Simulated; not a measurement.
# Pd2Co2O4, PBE +U: a self-consistent calculation at fixed positions

Program: an electronic-structure code (development build), plane waves with its own PAW datasets. The cell matches entry 4515175 of the Crystallography Open Database, at 0.961 times its volume per atom.

## Input

Lengths are in Å, energies in eV and positions fractional. Keys for the starting density, mixing and convergence are left out.

```yaml
crystal:
  lattice:
    - [1.40378024, -0.81047215, 11.76313568]
    - [-1.40378024, 0.81047215, 5.88156784]
    - [1.40378024, 2.43141646, 0.0]
  atoms:
    - { symbol: Pd, position: [0.0, 0.0, 0.0] }
    - { symbol: Pd, position: [0.5, 0.0, 0.5] }
    - { symbol: Co, position: [0.0, 0.5, 0.5] }
    - { symbol: Co, position: [0.5, 0.5, 0.0] }
    - { symbol: O, position: [0.11215, 0.11215, 0.0] }
    - { symbol: O, position: [0.61215, 0.11215, 0.5] }
    - { symbol: O, position: [0.38785, 0.88785, 0.5] }
    - { symbol: O, position: [0.88785, 0.88785, 0.0] }
kpoints:
  mp_grid: { grid: [4, 7, 6], shift: [0.0, 0.5, 0.5] }
magnetization:
  spin_polarized: true
scf:
  occupations: { method: fermi_dirac }
hamiltonian:
  pseudopotentials: { kind: paw }
  xc: pbe
  hubbard:
    projectors: all-electron-ortho-atomic
    sites:
      - { species: Co, l: d, u_eff: 1.9 }
      - { species: Pd, l: d, u_eff: 0.77 }
basis:
  ecutwfc: 420
```

## Result

- Free energy: -26461.8156 eV per cell, -3307.7270 eV per atom (its zero depends on the PAW datasets)
- Energy extrapolated to zero smearing: -26461.7828 eV per cell
- Valence electrons: 94
- k-points at the start of the run: 45
- Spin: collinear, with every site's spin moment under 0.01 μB

Electrons near each atom are the smooth valence density's integral over a sphere (radii in Å: Pd 1.40, Co 1.39, O 0.95). The spheres may overlap, only waves up to 11 Å⁻¹ are summed, and the values aren't ionic charges.

| Atom | Electrons |
|---|---|
| Pd 1 | 17.51 |
| Pd 2 | 17.51 |
| Co 3 | 18.22 |
| Co 4 | 18.22 |
| O 5 | 5.77 |
| O 6 | 5.77 |
| O 7 | 5.77 |
| O 8 | 5.77 |

Long-wave Fourier components of the smooth valence density, as its integral over the cell times exp(-iG·r), in electrons:

| h k l | d, Å | Re | Im |
|---|---|---|---|
| 2 1 0 | 5.882 | -10.6 | 0.00 |
| 4 2 0 | 2.941 | 39.6 | 0.00 |
| 0 1 0 | 2.409 | 7.96 | 0.00 |
| 1 0 1 | 2.409 | 7.99 | 0.00 |
| 1 0 -1 | 2.409 | 7.99 | 0.00 |
| 2 0 0 | 2.344 | 42.1 | 0.00 |
| 1 1 -1 | 2.344 | 42.1 | 0.00 |
| 1 1 1 | 2.344 | 42.1 | 0.00 |
| 2 2 0 | 2.129 | 24.0 | 0.00 |
| 3 1 1 | 2.129 | 24.0 | 0.00 |
| 3 1 -1 | 2.129 | 24.0 | 0.00 |
| 4 1 0 | 2.002 | -15.4 | 0.00 |
| 3 2 1 | 2.002 | -15.4 | 0.00 |
| 3 2 -1 | 2.002 | -15.4 | 0.00 |

This state isn't known to be the ground state.
